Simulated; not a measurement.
# Yb4Pt8Si4, a composed functional: a self-consistent calculation at fixed positions

Program: an electronic-structure code (development build), plane waves with its own PAW datasets. The cell matches entry 1563574 of the Crystallography Open Database, at 0.997 times its volume per atom.

## Input

Lengths are in Å, energies in eV and positions fractional. Keys for the starting density, mixing and convergence are left out.

```yaml
crystal:
  lattice:
    - [7.176341, 0.0, 0.0]
    - [0.0, 6.907632, 0.0]
    - [0.0, 0.0, 5.403957]
  atoms:
    - { symbol: Yb, position: [0.0257, 0.25, 0.63381] }
    - { symbol: Yb, position: [0.4743, 0.75, 0.13381] }
    - { symbol: Yb, position: [0.5257, 0.25, 0.86619] }
    - { symbol: Yb, position: [0.9743, 0.75, 0.36619] }
    - { symbol: Pt, position: [0.18212, 0.05092, 0.09147] }
    - { symbol: Pt, position: [0.31788, 0.94908, 0.59147] }
    - { symbol: Pt, position: [0.68212, 0.44908, 0.40853] }
    - { symbol: Pt, position: [0.81788, 0.55092, 0.90853] }
    - { symbol: Pt, position: [0.81788, 0.94908, 0.90853] }
    - { symbol: Pt, position: [0.68212, 0.05092, 0.40853] }
    - { symbol: Pt, position: [0.31788, 0.55092, 0.59147] }
    - { symbol: Pt, position: [0.18212, 0.44908, 0.09147] }
    - { symbol: Si, position: [0.3801, 0.25, 0.3655] }
    - { symbol: Si, position: [0.1199, 0.75, 0.8655] }
    - { symbol: Si, position: [0.8801, 0.25, 0.1345] }
    - { symbol: Si, position: [0.6199, 0.75, 0.6345] }
kpoints:
  mp_grid: { grid: [3, 3, 4], shift: [0.0, 0.0, 0.0] }
magnetization:
  spin_polarized: false
scf:
  occupations: { method: fermi_dirac }
  lower_state_search: "off"
hamiltonian:
  pseudopotentials: { kind: paw }
  xc: { exchange: pbe, correlation: pbe }
basis:
  ecutwfc: 420
```

## Result

- Free energy: -157923.8342 eV per cell, -9870.2396 eV per atom (its zero depends on the PAW datasets)
- Energy extrapolated to zero smearing: -157923.4883 eV per cell
- Valence electrons: 256
- k-points at the start of the run: 12
- Spin: not polarised

Electrons near each atom are the smooth valence density's integral over a sphere (radii in Å: Yb 1.40, Pt 1.40, Si 1.40). The spheres may overlap, only waves up to 11 Å⁻¹ are summed, and the values aren't ionic charges.

| Atom | Electrons |
|---|---|
| Yb 1 | 22.18 |
| Yb 2 | 22.18 |
| Yb 3 | 22.18 |
| Yb 4 | 22.18 |
| Pt 5 | 17.20 |
| Pt 6 | 17.20 |
| Pt 7 | 17.20 |
| Pt 8 | 17.20 |
| Pt 9 | 17.20 |
| Pt 10 | 17.20 |
| Pt 11 | 17.20 |
| Pt 12 | 17.20 |
| Si 13 | 3.91 |
| Si 14 | 3.91 |
| Si 15 | 3.91 |
| Si 16 | 3.91 |

Long-wave Fourier components of the smooth valence density, as its integral over the cell times exp(-iG·r), in electrons:

| h k l | d, Å | Re | Im |
|---|---|---|---|
| 1 0 1 | 4.317 | -8.41 | 0.00 |
| 1 0 -1 | 4.317 | -8.41 | 0.00 |
| 0 1 1 | 4.256 | 32.7 | 0.00 |
| 0 1 -1 | 4.256 | -32.7 | 0.00 |
| 1 1 1 | 3.661 | -13.5 | 0.00 |
| 1 1 -1 | 3.661 | -13.5 | 0.00 |
| 1 -1 1 | 3.661 | 13.5 | 0.00 |
| 1 -1 -1 | 3.661 | 13.5 | 0.00 |
| 2 0 0 | 3.588 | 2.74 | 0.00 |
| 0 2 0 | 3.454 | 1.35 | 0.00 |
| 2 1 0 | 3.184 | -38.2 | 0.00 |
| 2 -1 0 | 3.184 | 38.2 | 0.00 |
| 2 0 1 | 2.989 | -16.8 | 0.00 |
| 2 0 -1 | 2.989 | 16.8 | 0.00 |

This state isn't known to be the ground state.
